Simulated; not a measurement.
# La2Si4Ru4, HSE06: a self-consistent calculation at fixed positions

Program: an electronic-structure code (development build), plane waves with its own PAW datasets. The cell is a known structure type with other elements put in, then strained and with its atoms displaced. It was generated, and needn't be a real material.

## Input

Lengths are in Å, energies in eV and positions fractional. Keys for the starting density, mixing and convergence are left out.

```yaml
crystal:
  lattice:
    - [-3.572867, 4.998916, 0.032344]
    - [3.524616, 0.001251, 5.323244]
    - [3.544077, 4.978299, -0.011459]
  atoms:
    - { symbol: La, position: [0.252637, 0.49483, 0.256872] }
    - { symbol: Si, position: [0.571785, 0.511863, 0.561432] }
    - { symbol: Si, position: [0.926319, 0.516757, 0.919233] }
    - { symbol: Si, position: [0.282992, 0.99157, 0.327765] }
    - { symbol: Si, position: [0.671947, 0.996911, 0.696017] }
    - { symbol: La, position: [0.006482, 0.003343, 0.023784] }
    - { symbol: Ru, position: [0.893127, 0.765955, 0.618616] }
    - { symbol: Ru, position: [0.608187, 0.213057, 0.871935] }
    - { symbol: Ru, position: [0.365919, 0.720306, 0.638967] }
    - { symbol: Ru, position: [0.616502, 0.255458, 0.363293] }
kpoints:
  mp_grid: { grid: [2, 2, 2], shift: [0, 0, 0] }
magnetization:
  spin_polarized: false
scf:
  occupations: { method: fermi_dirac, width: 0.1088 }
hamiltonian:
  pseudopotentials: { kind: paw }
  xc: hse06
basis:
  ecutwfc: 420
```

## Result

The hybrid ran on the mesh above. Its free energy and density were then corrected to a 4×4×4 mesh, by adding the change that a PBE run showed between the two meshes.

- Free energy: -38582.9662 eV per cell, -3858.2966 eV per atom (its zero depends on the PAW datasets)
- Valence electrons: 102
- k-points at the start of the run: 8
- Spin: not polarised

Electrons near each atom are the smooth valence density's integral over a sphere (radii in Å: La 1.40, Si 1.40, Ru 1.40). The spheres may overlap, only waves up to 11 Å⁻¹ are summed, and the values aren't ionic charges.

| Atom | Electrons |
|---|---|
| La 1 | 8.11 |
| Si 2 | 4.19 |
| Si 3 | 4.20 |
| Si 4 | 4.28 |
| Si 5 | 4.38 |
| La 6 | 8.13 |
| Ru 7 | 15.84 |
| Ru 8 | 15.63 |
| Ru 9 | 15.61 |
| Ru 10 | 15.49 |

Long-wave Fourier components of the smooth valence density, as its integral over the cell times exp(-iG·r), in electrons:

| h k l | d, Å | Re | Im |
|---|---|---|---|
| 0 1 0 | 5.345 | 1.53 | 0.33 |
| 1 0 0 | 5.132 | -13.3 | 10.1 |
| 0 0 1 | 5.099 | -13.1 | 12.8 |
| 1 -1 0 | 5.077 | -11.9 | -12.8 |
| 0 1 1 | 5.067 | -11.5 | -12.9 |
| 1 0 1 | 4.989 | -0.62 | -0.37 |
| 1 1 1 | 3.655 | -1.04 | -2.14 |
| 1 -1 1 | 3.639 | 0.02 | -1.58 |
| 1 -1 -1 | 3.558 | 0.04 | 3.13 |
| 1 1 0 | 3.055 | 17.4 | 22.0 |
| 0 1 -1 | 3.043 | 20.4 | -17.4 |
| 0 2 1 | 3.022 | 21.7 | -18.8 |
| 1 -2 0 | 3.020 | 16.8 | -21.1 |
| 1 0 -1 | 2.979 | 7.94 | 0.84 |

This state isn't known to be the ground state.
